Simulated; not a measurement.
# TiN2Be2, a composed functional: a self-consistent calculation at fixed positions

Program: an electronic-structure code (development build), plane waves with its own PAW datasets. The cell is a known structure type with other elements put in, at an estimated volume. It was generated, and needn't be a real material.

## Input

Lengths are in Å, energies in eV and positions fractional. Keys for the starting density, mixing and convergence are left out.

```yaml
crystal:
  lattice:
    - [1.45808281, 2.52546915, 0.0]
    - [-1.45808281, 2.52546915, 0.0]
    - [0.0, 0.0, 5.02062529]
  atoms:
    - { symbol: Ti, position: [0.0, 0.0, 0.0] }
    - { symbol: "N", position: [0.33333, 0.33334, 0.2759] }
    - { symbol: "N", position: [0.66667, 0.66666, 0.7241] }
    - { symbol: Be, position: [0.33333, 0.33334, 0.622] }
    - { symbol: Be, position: [0.66667, 0.66666, 0.378] }
kpoints:
  mp_grid: { grid: [7, 7, 4], shift: [0.0, 0.0, 0.0] }
magnetization:
  spin_polarized: false
scf:
  occupations: { method: fermi_dirac, width: 0.0746 }
  lower_state_search: "off"
hamiltonian:
  pseudopotentials: { kind: paw }
  xc: { exchange: b88, correlation: lda }
basis:
  ecutwfc: 420
```

## Result

- Free energy: -3508.5231 eV per cell, -701.7046 eV per atom (its zero depends on the PAW datasets)
- Energy extrapolated to zero smearing: -3508.5107 eV per cell
- Valence electrons: 26
- k-points at the start of the run: 28
- Spin: not polarised

Electrons near each atom are the smooth valence density's integral over a sphere (radii in Å: Ti 1.40, N 1.02, Be 1.31). The spheres may overlap, only waves up to 11 Å⁻¹ are summed, and the values aren't ionic charges.

| Atom | Electrons |
|---|---|
| Ti 1 | 11.62 |
| N 2 | 5.25 |
| N 3 | 5.25 |
| Be 4 | 3.83 |
| Be 5 | 3.83 |

Long-wave Fourier components of the smooth valence density, as its integral over the cell times exp(-iG·r), in electrons:

| h k l | d, Å | Re | Im |
|---|---|---|---|
| 0 0 1 | 5.021 | 6.56 | 0.00 |
| 0 1 0 | 2.526 | 2.97 | 0.00 |
| 1 0 0 | 2.526 | 2.97 | 0.00 |
| 1 1 0 | 2.526 | 2.97 | 0.00 |
| 0 0 2 | 2.510 | 0.69 | 0.00 |
| 0 1 1 | 2.256 | 2.10 | 0.00 |
| 0 1 -1 | 2.256 | 10.5 | 0.00 |
| 1 0 1 | 2.256 | 2.10 | 0.00 |
| 1 0 -1 | 2.256 | 10.5 | 0.00 |
| 1 1 1 | 2.256 | 10.5 | 0.00 |
| 1 1 -1 | 2.256 | 2.10 | 0.00 |
| 0 1 2 | 1.780 | 6.67 | 0.00 |
| 0 1 -2 | 1.780 | 4.75 | 0.00 |
| 1 0 2 | 1.780 | 6.67 | 0.00 |

This state isn't known to be the ground state.
